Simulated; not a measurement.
# AgSbLi2, r2SCAN: a self-consistent calculation at fixed positions

Program: an electronic-structure code (development build), plane waves with its own PAW datasets. The cell is a slab in vacuum. It was generated, and needn't be a real material.

## Input

Lengths are in Å, energies in eV and positions fractional. Keys for the starting density, mixing and convergence are left out.

```yaml
crystal:
  lattice:
    - [6.664027, 0.0, 0.0]
    - [0.026936, 4.701604, 0.0]
    - [0.0, 0.0, 11.491783]
  atoms:
    - { symbol: Ag, position: [0.017971, 0.739101, 0.125952] }
    - { symbol: Sb, position: [0.235818, 0.259749, 0.101947] }
    - { symbol: Li, position: [0.493053, 0.768919, 0.102749] }
    - { symbol: Li, position: [0.741418, 0.260222, 0.105203] }
kpoints:
  mp_grid: { grid: [3, 4, 1], shift: [0.0, 0.0, 0.0] }
magnetization:
  spin_polarized: false
scf:
  occupations: { method: gaussian, width: 0.027 }
  lower_state_search: "off"
hamiltonian:
  pseudopotentials: { kind: paw }
  xc: r2scan
basis:
  ecutwfc: 500
```

## Result

- Free energy: -14512.0658 eV per cell, -3628.0164 eV per atom (its zero depends on the PAW datasets)
- Energy extrapolated to zero smearing: -14512.0635 eV per cell
- Valence electrons: 40
- k-points at the start of the run: 7
- Spin: not polarised

Electrons near each atom are the smooth valence density's integral over a sphere (radii in Å: Ag 1.40, Sb 1.40, Li 1.40). The spheres may overlap, only waves up to 11 Å⁻¹ are summed, and the values aren't ionic charges.

| Atom | Electrons |
|---|---|
| Ag 1 | 17.98 |
| Sb 2 | 13.03 |
| Li 3 | 2.41 |
| Li 4 | 2.33 |

Long-wave Fourier components of the smooth valence density, as its integral over the cell times exp(-iG·r), in electrons:

| h k l | d, Å | Re | Im |
|---|---|---|---|
| 0 0 1 | 11.492 | 28.9 | -25.1 |
| 1 0 0 | 6.664 | 15.9 | -12.9 |
| 1 0 1 | 5.765 | 3.14 | -20.8 |
| 1 0 -1 | 5.765 | 18.3 | 1.30 |
| 0 0 2 | 5.746 | 4.67 | -33.6 |
| 0 1 0 | 4.702 | -1.70 | 4.06 |
| 1 0 2 | 4.352 | -11.0 | -16.8 |
| 1 0 -2 | 4.352 | 10.0 | 11.4 |
| 0 1 1 | 4.351 | 2.94 | 2.88 |
| 0 1 -1 | 4.351 | -5.36 | 0.66 |
| 1 1 0 | 3.852 | -8.17 | 12.4 |
| 1 -1 0 | 3.831 | 5.56 | -11.1 |
| 0 0 3 | 3.831 | -15.7 | -23.9 |
| 1 1 1 | 3.652 | 2.39 | 12.8 |

This state isn't known to be the ground state.
